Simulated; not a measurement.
# TaP, BLYP: a self-consistent calculation at fixed positions

Program: an electronic-structure code (development build), plane waves with its own PAW datasets. The cell is a known structure type with other elements put in, at an estimated volume. It was generated, and needn't be a real material.

## Input

Lengths are in Å, energies in eV and positions fractional. Keys for the starting density, mixing and convergence are left out.

```yaml
crystal:
  lattice:
    - [0.0, 2.587158, 2.587158]
    - [2.587158, 0.0, 2.587158]
    - [2.587158, 2.587158, 0.0]
  atoms:
    - { symbol: Ta, position: [0.5, 0.5, 0.5] }
    - { symbol: P, position: [0.0, 0.0, 0.0] }
kpoints:
  mp_grid: { grid: [6, 6, 6], shift: [0.0, 0.0, 0.0] }
magnetization:
  spin_polarized: false
scf:
  occupations: { method: fermi_dirac }
  lower_state_search: "off"
hamiltonian:
  pseudopotentials: { kind: paw }
  xc: blyp
basis:
  ecutwfc: 420
```

## Result

- Free energy: -10716.4839 eV per cell, -5358.2419 eV per atom (its zero depends on the PAW datasets)
- Energy extrapolated to zero smearing: -10716.4516 eV per cell
- Valence electrons: 18
- k-points at the start of the run: 16
- Spin: not polarised

Electrons near each atom are the smooth valence density's integral over a sphere (radii in Å: Ta 1.40, P 1.39). The spheres may overlap, only waves up to 11 Å⁻¹ are summed, and the values aren't ionic charges.

| Atom | Electrons |
|---|---|
| Ta 1 | 11.19 |
| P 2 | 5.01 |

Long-wave Fourier components of the smooth valence density, as the integral over the cell of the density times exp(-iG·r), in electrons:

| h k l | d, Å | Re | Im |
|---|---|---|---|
| 0 1 0 | 2.987 | -4.68 | 0.00 |
| 1 0 0 | 2.987 | -4.68 | 0.00 |
| 1 1 1 | 2.987 | -4.68 | 0.00 |
| 0 0 1 | 2.987 | -4.68 | 0.00 |
| 0 1 1 | 2.587 | 6.63 | 0.00 |
| 1 0 1 | 2.587 | 6.63 | 0.00 |
| 1 1 0 | 2.587 | 6.63 | 0.00 |
| 0 1 -1 | 1.829 | 2.94 | 0.00 |
| 1 0 -1 | 1.829 | 2.94 | 0.00 |
| 1 1 2 | 1.829 | 2.94 | 0.00 |
| 1 2 1 | 1.829 | 2.94 | 0.00 |
| 1 -1 0 | 1.829 | 2.94 | 0.00 |
| 2 1 1 | 1.829 | 2.94 | 0.00 |
| 0 2 1 | 1.560 | -2.00 | 0.00 |

This state isn't known to be the ground state.
